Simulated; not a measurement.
# Ge4Ho, r2SCAN: a self-consistent calculation at fixed positions

Program: an electronic-structure code (development build), plane waves with its own PAW datasets. The system is an isolated atom, molecule or cluster in a periodic box.

## Input

Lengths are in Å, energies in eV and positions fractional. Keys for the starting density, mixing and convergence are left out.

```yaml
crystal:
  lattice:
    - [12.094538, 0.0, 0.0]
    - [0.0, 12.033411, 0.0]
    - [0.0, 0.0, 10.768455]
  atoms:
    - { symbol: Ge, position: [0.550443205, 0.490123523, 0.622465493] }
    - { symbol: Ho, position: [0.444785432, 0.433154929, 0.377534507], spin: 4 }
    - { symbol: Ge, position: [0.537269517, 0.662152049, 0.424987131] }
    - { symbol: Ge, position: [0.336140425, 0.596406476, 0.552477829] }
    - { symbol: Ge, position: [0.663859575, 0.337847951, 0.443866896] }
kpoints:
  mp_grid: { grid: [1, 1, 1], shift: [0.0, 0.0, 0.0] }
magnetization:
  spin_polarized: true
scf:
  occupations: { method: fermi_dirac }
hamiltonian:
  pseudopotentials: { kind: paw }
  xc: r2scan
total_charge: 1
basis:
  ecutwfc: 500
```

## Result

- Free energy: -28532.4119 eV per cell, -5706.4824 eV per atom (its zero depends on the PAW datasets)
- Energy extrapolated to zero smearing: -28532.3575 eV per cell
- Valence electrons: 76
- k-points at the start of the run: 1
- Spin: collinear
- Total spin moment of the cell: about 5.9 μB

Electrons near each atom are the smooth valence density's integral over a sphere (radii in Å: Ge 1.40, Ho 1.40). The spheres may overlap, only waves up to 11 Å⁻¹ are summed, and the values aren't ionic charges. The spin moments are the program's own, from other spheres that don't overlap.

| Atom | Electrons | Spin moment, μB |
|---|---|---|
| Ge 1 | 12.49 | 0.23 |
| Ho 2 | 18.79 | 3.71 |
| Ge 3 | 12.45 | 0.24 |
| Ge 4 | 12.44 | -0.09 |
| Ge 5 | 12.41 | 0.60 |

Long-wave Fourier components of the smooth valence density, as its integral over the cell times exp(-iG·r), in electrons:

| h k l | d, Å | Re | Im |
|---|---|---|---|
| 1 0 0 | 12.095 | -58.6 | 0.73 |
| 0 1 0 | 12.033 | -56.9 | -1.06 |
| 0 0 1 | 10.768 | -61.1 | -10.6 |
| 1 1 0 | 8.530 | 56.0 | 2.63 |
| 1 -1 0 | 8.530 | 33.8 | 4.43 |
| 1 0 1 | 8.043 | 47.6 | 8.80 |
| 1 0 -1 | 8.043 | 44.3 | -10.5 |
| 0 1 1 | 8.024 | 38.9 | 4.57 |
| 0 1 -1 | 8.024 | 50.5 | -5.34 |
| 1 1 1 | 6.687 | -41.4 | -4.23 |
| 1 1 -1 | 6.687 | -48.8 | 2.25 |
| 1 -1 1 | 6.687 | -25.3 | -11.8 |
| 1 -1 -1 | 6.687 | -22.1 | 1.75 |
| 2 0 0 | 6.047 | 23.7 | -1.59 |

This state isn't known to be the ground state.
